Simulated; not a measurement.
# Sn2Ca6H4As, PBE: a self-consistent calculation at fixed positions

Program: an electronic-structure code (development build), plane waves with its own PAW datasets. The cell is a crystal's, with a point defect. It was generated, and needn't be a real material.

## Input

Lengths are in Å, energies in eV and positions fractional. Keys for the starting density, mixing and convergence are left out.

```yaml
crystal:
  lattice:
    - [4.570677, 5.844037, 0.001105]
    - [4.578409, -5.850066, -0.026565]
    - [0.01499, -0.012703, -5.359423]
  atoms:
    - { symbol: Sn, position: [0.70426, 0.304171, 0.724198] }
    - { symbol: Sn, position: [0.316852, 0.713146, 0.24537] }
    - { symbol: Ca, position: [0.106125, 0.895307, 0.757722] }
    - { symbol: Ca, position: [0.885785, 0.120898, 0.23613] }
    - { symbol: Ca, position: [0.582816, 0.811013, 0.752096] }
    - { symbol: Ca, position: [0.390172, 0.179801, 0.214381] }
    - { symbol: Ca, position: [0.82352, 0.623679, 0.254751] }
    - { symbol: Ca, position: [0.173092, 0.402845, 0.776955] }
    - { symbol: H, position: [0.145707, 0.142958, 0.97898] }
    - { symbol: H, position: [0.859316, 0.850663, 0.472224] }
    - { symbol: H, position: [0.851233, 0.855868, 0.996178] }
    - { symbol: H, position: [0.146024, 0.135824, 0.499383] }
    - { symbol: As, position: [0.566351, 0.489411, 0.535399] }
kpoints:
  mp_grid: { grid: [3, 3, 4], shift: [0.0, 0.0, 0.0] }
magnetization:
  spin_polarized: false
scf:
  occupations: { method: fermi_dirac }
  lower_state_search: "off"
hamiltonian:
  pseudopotentials: { kind: paw }
  xc: pbe
basis:
  ecutwfc: 420
```

## Result

- Free energy: -27873.9113 eV per cell, -2144.1470 eV per atom (its zero depends on the PAW datasets)
- Energy extrapolated to zero smearing: -27873.8283 eV per cell
- Valence electrons: 107
- k-points at the start of the run: 19
- Spin: not polarised

Electrons near each atom are the smooth valence density's integral over a sphere (radii in Å: Sn 1.40, Ca 1.40, H 0.66, As 1.40). The spheres may overlap, only waves up to 11 Å⁻¹ are summed, and the values aren't ionic charges.

| Atom | Electrons |
|---|---|
| Sn 1 | 12.59 |
| Sn 2 | 12.21 |
| Ca 3 | 8.45 |
| Ca 4 | 8.41 |
| Ca 5 | 8.50 |
| Ca 6 | 8.44 |
| Ca 7 | 8.66 |
| Ca 8 | 8.42 |
| H 9 | 0.70 |
| H 10 | 0.68 |
| H 11 | 0.68 |
| H 12 | 0.66 |
| As 13 | 14.68 |

Long-wave Fourier components of the smooth valence density, as its integral over the cell times exp(-iG·r), in electrons:

| h k l | d, Å | Re | Im |
|---|---|---|---|
| 0 1 0 | 7.210 | -11.7 | 0.27 |
| 1 0 0 | 7.201 | -12.0 | 5.42 |
| 1 -1 0 | 5.847 | 6.00 | -5.32 |
| 0 0 1 | 5.359 | -10.4 | 2.73 |
| 1 1 0 | 4.574 | 21.2 | -7.78 |
| 0 1 1 | 4.316 | 20.4 | -3.92 |
| 1 0 1 | 4.302 | 4.38 | -10.4 |
| 1 0 -1 | 4.296 | 17.9 | -7.08 |
| 0 1 -1 | 4.286 | 5.64 | 4.41 |
| 1 -1 -1 | 3.960 | -8.61 | 5.52 |
| 1 -1 1 | 3.942 | -8.75 | 8.06 |
| 0 2 0 | 3.605 | -9.77 | 2.08 |
| 2 0 0 | 3.601 | -8.19 | -5.75 |
| 1 -2 0 | 3.588 | 3.53 | 4.04 |

This state isn't known to be the ground state.
